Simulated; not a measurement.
# PbVO3, a composed functional: a self-consistent calculation at fixed positions

Program: an electronic-structure code (development build), plane waves with its own PAW datasets. The cell is a known structure type with other elements put in, at an estimated volume. It was generated, and needn't be a real material.

## Input

Lengths are in Å, energies in eV and positions fractional. Keys for the starting density, mixing and convergence are left out.

```yaml
crystal:
  lattice:
    - [3.90840006, 0.0, 0.0]
    - [0.0, 3.90840006, 0.0]
    - [0.0, 0.0, 4.08921234]
  atoms:
    - { symbol: Pb, position: [0.0, 0.0, 0.0] }
    - { symbol: V, position: [0.5, 0.5, 0.5325], spin: 2.0 }
    - { symbol: O, position: [0.5, 0.5, 0.096] }
    - { symbol: O, position: [0.5, 0.0, 0.596] }
    - { symbol: O, position: [0.0, 0.5, 0.596] }
kpoints:
  mp_grid: { grid: [5, 5, 5], shift: [0, 0, 0] }
magnetization:
  spin_polarized: true
scf:
  occupations: { method: cold, width: 0.1042 }
hamiltonian:
  pseudopotentials: { kind: paw }
  xc:
    exchange: pbe
    correlation: pbe
    exx: { coeff: 0.147, omega: 0.289 }
basis:
  ecutwfc: 420
```

## Result

- Free energy: -16523.7347 eV per cell, -3304.7469 eV per atom (its zero depends on the PAW datasets)
- Energy extrapolated to zero smearing: -16523.7347 eV per cell
- Valence electrons: 45
- k-points at the start of the run: 18
- Spin: collinear
- Total spin moment of the cell: about 1.0 μB

Electrons near each atom are the smooth valence density's integral over a sphere (radii in Å: Pb 1.40, V 1.40, O 0.95). The spheres may overlap, only waves up to 11 Å⁻¹ are summed, and the values aren't ionic charges. The spin moments are the program's own, from other spheres that don't overlap.

| Atom | Electrons | Spin moment, μB |
|---|---|---|
| Pb 1 | 11.80 | 0.00 |
| V 2 | 13.09 | 0.76 |
| O 3 | 5.68 | -0.07 |
| O 4 | 5.70 | 0.02 |
| O 5 | 5.70 | 0.02 |

Long-wave Fourier components of the smooth valence density, as its integral over the cell times exp(-iG·r), in electrons:

| h k l | d, Å | Re | Im |
|---|---|---|---|
| 0 0 1 | 4.089 | -4.37 | 4.88 |
| 0 1 0 | 3.908 | -5.29 | 0.00 |
| 1 0 0 | 3.908 | -5.29 | 0.00 |
| 0 1 1 | 2.825 | 11.1 | 0.88 |
| 0 1 -1 | 2.825 | 11.1 | -0.88 |
| 1 0 1 | 2.825 | 11.1 | 0.88 |
| 1 0 -1 | 2.825 | 11.1 | -0.88 |
| 1 1 0 | 2.764 | 10.2 | 0.00 |
| 1 -1 0 | 2.764 | 10.2 | 0.00 |
| 1 1 1 | 2.290 | 7.82 | -4.86 |
| 1 1 -1 | 2.290 | 7.82 | 4.86 |
| 1 -1 1 | 2.290 | 7.82 | -4.86 |
| 1 -1 -1 | 2.290 | 7.82 | 4.86 |
| 0 0 2 | 2.045 | 13.2 | -11.2 |

This state isn't known to be the ground state.
